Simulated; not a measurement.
# ReO6MgSr2, a composed functional: a self-consistent calculation at fixed positions

Program: an electronic-structure code (development build), plane waves with its own PAW datasets. The cell is strained, with displaced atoms. It was generated, and needn't be a real material.

## Input

Lengths are in Å, energies in eV and positions fractional. Keys for the starting density, mixing and convergence are left out.

```yaml
crystal:
  lattice:
    - [0.0062, 5.420167, 0.010921]
    - [5.430954, 0.0062, 0.024456]
    - [2.701186, 2.705417, -3.874925]
  atoms:
    - { symbol: Re, position: [0.984144, 0.997635, 0.007625] }
    - { symbol: O, position: [0.25835, 0.243304, 0.990771] }
    - { symbol: O, position: [0.243937, 0.753731, 0.000941] }
    - { symbol: O, position: [0.761878, 0.754326, 0.991899] }
    - { symbol: O, position: [0.758048, 0.247855, 0.988108] }
    - { symbol: Mg, position: [0.494151, 0.488019, 0.008306] }
    - { symbol: O, position: [0.245611, 0.233308, 0.512391] }
    - { symbol: O, position: [0.752902, 0.749268, 0.505321] }
    - { symbol: Sr, position: [0.756347, 0.262211, 0.492182] }
    - { symbol: Sr, position: [0.242646, 0.744946, 0.492746] }
kpoints:
  mp_grid: { grid: [4, 4, 5], shift: [0.5, 0.5, 0.0] }
magnetization:
  spin_polarized: false
scf:
  occupations: { method: fermi_dirac }
  lower_state_search: "off"
hamiltonian:
  pseudopotentials: { kind: paw }
  xc: { exchange: { pbe: 0.32, b88: 0.68 }, correlation: pbe }
basis:
  ecutwfc: 420
```

## Result

- Free energy: -23344.1179 eV per cell, -2334.4118 eV per atom (its zero depends on the PAW datasets)
- Energy extrapolated to zero smearing: -23344.0489 eV per cell
- Valence electrons: 81
- k-points at the start of the run: 40
- Spin: not polarised

Electrons near each atom are the smooth valence density's integral over a sphere (radii in Å: Re 1.40, O 0.95, Mg 1.40, Sr 1.40). The spheres may overlap, only waves up to 11 Å⁻¹ are summed, and the values aren't ionic charges.

| Atom | Electrons |
|---|---|
| Re 1 | 15.00 |
| O 2 | 5.78 |
| O 3 | 5.78 |
| O 4 | 5.82 |
| O 5 | 5.84 |
| Mg 6 | 10.57 |
| O 7 | 5.78 |
| O 8 | 5.77 |
| Sr 9 | 8.09 |
| Sr 10 | 8.09 |

Long-wave Fourier components of the smooth valence density, as its integral over the cell times exp(-iG·r), in electrons:

| h k l | d, Å | Re | Im |
|---|---|---|---|
| 0 1 0 | 4.473 | 3.01 | -0.40 |
| 1 0 0 | 4.457 | 3.96 | 0.67 |
| 1 0 1 | 4.440 | 2.20 | 0.58 |
| 0 1 1 | 4.436 | 4.01 | -0.46 |
| 0 0 1 | 3.893 | 16.0 | 0.01 |
| 1 1 1 | 3.841 | 16.1 | 1.10 |
| 1 -1 0 | 3.832 | 16.0 | -1.00 |
| 1 1 0 | 2.747 | 13.8 | 1.33 |
| 1 -1 1 | 2.736 | 13.8 | 0.73 |
| 1 -1 -1 | 2.726 | 13.7 | 0.07 |
| 1 1 2 | 2.721 | 13.7 | 1.29 |
| 0 2 1 | 2.715 | 13.7 | 0.22 |
| 2 0 1 | 2.710 | 13.6 | 1.72 |
| 0 1 -1 | 2.350 | -0.48 | -0.51 |

This state isn't known to be the ground state.
